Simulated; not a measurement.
# Sr2InTaO6, PBE: a self-consistent calculation at fixed positions

Program: an electronic-structure code (development build), plane waves with its own PAW datasets. The cell matches entry 1544361 of the Crystallography Open Database, at 0.971 times its volume per atom.

## Input

Lengths are in Å, energies in eV and positions fractional. Keys for the starting density, mixing and convergence are left out.

```yaml
crystal:
  lattice:
    - [0.0, 5.722638, 0.0]
    - [5.722638, 0.0, 0.0]
    - [2.861319, 2.861319, -4.056989]
  atoms:
    - { symbol: Sr, position: [0.75, 0.25, 0.5] }
    - { symbol: Sr, position: [0.25, 0.75, 0.5] }
    - { symbol: In, position: [0.0, 0.0, 0.0] }
    - { symbol: Ta, position: [0.5, 0.5, 0.0] }
    - { symbol: O, position: [0.2641, 0.2641, 0.4718] }
    - { symbol: O, position: [0.7359, 0.7359, 0.5282] }
    - { symbol: O, position: [0.28, 0.2229, 0.0] }
    - { symbol: O, position: [0.2229, 0.72, 0.0] }
    - { symbol: O, position: [0.72, 0.7771, 0.0] }
    - { symbol: O, position: [0.7771, 0.28, 0.0] }
kpoints:
  mp_grid: { grid: [4, 4, 5], shift: [0.0, 0.0, 0.0] }
magnetization:
  spin_polarized: false
scf:
  occupations: { method: fermi_dirac }
  lower_state_search: "off"
hamiltonian:
  pseudopotentials: { kind: paw }
  xc: pbe
basis:
  ecutwfc: 420
```

## Result

- Free energy: -26034.3871 eV per cell, -2603.4387 eV per atom (its zero depends on the PAW datasets)
- Energy extrapolated to zero smearing: -26034.3871 eV per cell
- Valence electrons: 82
- k-points at the start of the run: 42
- Spin: not polarised

Electrons near each atom are the smooth valence density's integral over a sphere (radii in Å: Sr 1.40, In 1.40, Ta 1.40, O 0.95). The spheres may overlap, only waves up to 11 Å⁻¹ are summed, and the values aren't ionic charges.

| Atom | Electrons |
|---|---|
| Sr 1 | 8.01 |
| Sr 2 | 8.01 |
| In 3 | 12.06 |
| Ta 4 | 12.00 |
| O 5 | 5.78 |
| O 6 | 5.78 |
| O 7 | 5.76 |
| O 8 | 5.76 |
| O 9 | 5.76 |
| O 10 | 5.76 |

Long-wave Fourier components of the smooth valence density, as the integral over the cell of the density times exp(-iG·r), in electrons:

| h k l | d, Å | Re | Im |
|---|---|---|---|
| 0 1 0 | 4.676 | -0.49 | 0.00 |
| 0 1 1 | 4.676 | -0.49 | 0.00 |
| 1 0 0 | 4.676 | -0.49 | 0.00 |
| 1 0 1 | 4.676 | -0.49 | 0.00 |
| 0 0 1 | 4.057 | 16.0 | 0.00 |
| 1 1 1 | 4.046 | 15.1 | 0.00 |
| 1 -1 0 | 4.046 | 15.1 | 0.00 |
| 1 1 0 | 2.865 | 12.8 | 0.00 |
| 1 1 2 | 2.865 | 12.8 | 0.00 |
| 1 -1 1 | 2.865 | 12.8 | 0.00 |
| 1 -1 -1 | 2.865 | 12.8 | 0.00 |
| 0 2 1 | 2.861 | 14.4 | 0.00 |
| 2 0 1 | 2.861 | 14.4 | 0.00 |
| 0 1 2 | 2.445 | 3.23 | 0.00 |

This state isn't known to be the ground state.
